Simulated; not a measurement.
# PbHg3O, RPBE: a self-consistent calculation at fixed positions

Program: an electronic-structure code (development build), plane waves with its own PAW datasets. The cell is a known structure type with other elements put in, at an estimated volume. It was generated, and needn't be a real material.

## Input

Lengths are in Å, energies in eV and positions fractional. Keys for the starting density, mixing and convergence are left out.

```yaml
crystal:
  lattice:
    - [4.807992, 0.0, 0.0]
    - [0.0, 4.807992, 0.0]
    - [0.0, 0.0, 4.807992]
  atoms:
    - { symbol: Pb, position: [0.5, 0.5, 0.5] }
    - { symbol: Hg, position: [0.5, 0.0, 0.0] }
    - { symbol: Hg, position: [0.0, 0.5, 0.0] }
    - { symbol: Hg, position: [0.0, 0.0, 0.5] }
    - { symbol: O, position: [0.0, 0.0, 0.0] }
kpoints:
  mp_grid: { grid: [4, 4, 4], shift: [0.0, 0.0, 0.0] }
magnetization:
  spin_polarized: false
scf:
  occupations: { method: fermi_dirac, width: 0.048 }
  lower_state_search: "off"
hamiltonian:
  pseudopotentials: { kind: paw }
  xc: rpbe
basis:
  ecutwfc: 420
```

## Result

- Free energy: -53971.1395 eV per cell, -10794.2279 eV per atom (its zero depends on the PAW datasets)
- Energy extrapolated to zero smearing: -53971.1232 eV per cell
- Valence electrons: 80
- k-points at the start of the run: 10
- Spin: not polarised

Electrons near each atom are the smooth valence density's integral over a sphere (radii in Å: Pb 1.40, Hg 1.40, O 0.95). The spheres may overlap, only waves up to 11 Å⁻¹ are summed, and the values aren't ionic charges.

| Atom | Electrons |
|---|---|
| Pb 1 | 11.89 |
| Hg 2 | 18.51 |
| Hg 3 | 18.51 |
| Hg 4 | 18.51 |
| O 5 | 5.50 |

Long-wave Fourier components of the smooth valence density, as its integral over the cell times exp(-iG·r), in electrons:

| h k l | d, Å | Re | Im |
|---|---|---|---|
| 0 0 1 | 4.808 | 11.2 | 0.00 |
| 0 1 0 | 4.808 | 11.2 | 0.00 |
| 1 0 0 | 4.808 | 11.2 | 0.00 |
| 0 1 1 | 3.400 | -0.62 | 0.00 |
| 0 1 -1 | 3.400 | -0.62 | 0.00 |
| 1 0 1 | 3.400 | -0.62 | 0.00 |
| 1 0 -1 | 3.400 | -0.62 | 0.00 |
| 1 1 0 | 3.400 | -0.62 | 0.00 |
| 1 -1 0 | 3.400 | -0.62 | 0.00 |
| 1 1 1 | 2.776 | -37.7 | 0.00 |
| 1 1 -1 | 2.776 | -37.7 | 0.00 |
| 1 -1 1 | 2.776 | -37.7 | 0.00 |
| 1 -1 -1 | 2.776 | -37.7 | 0.00 |
| 0 0 2 | 2.404 | 39.6 | 0.00 |

This state isn't known to be the ground state.
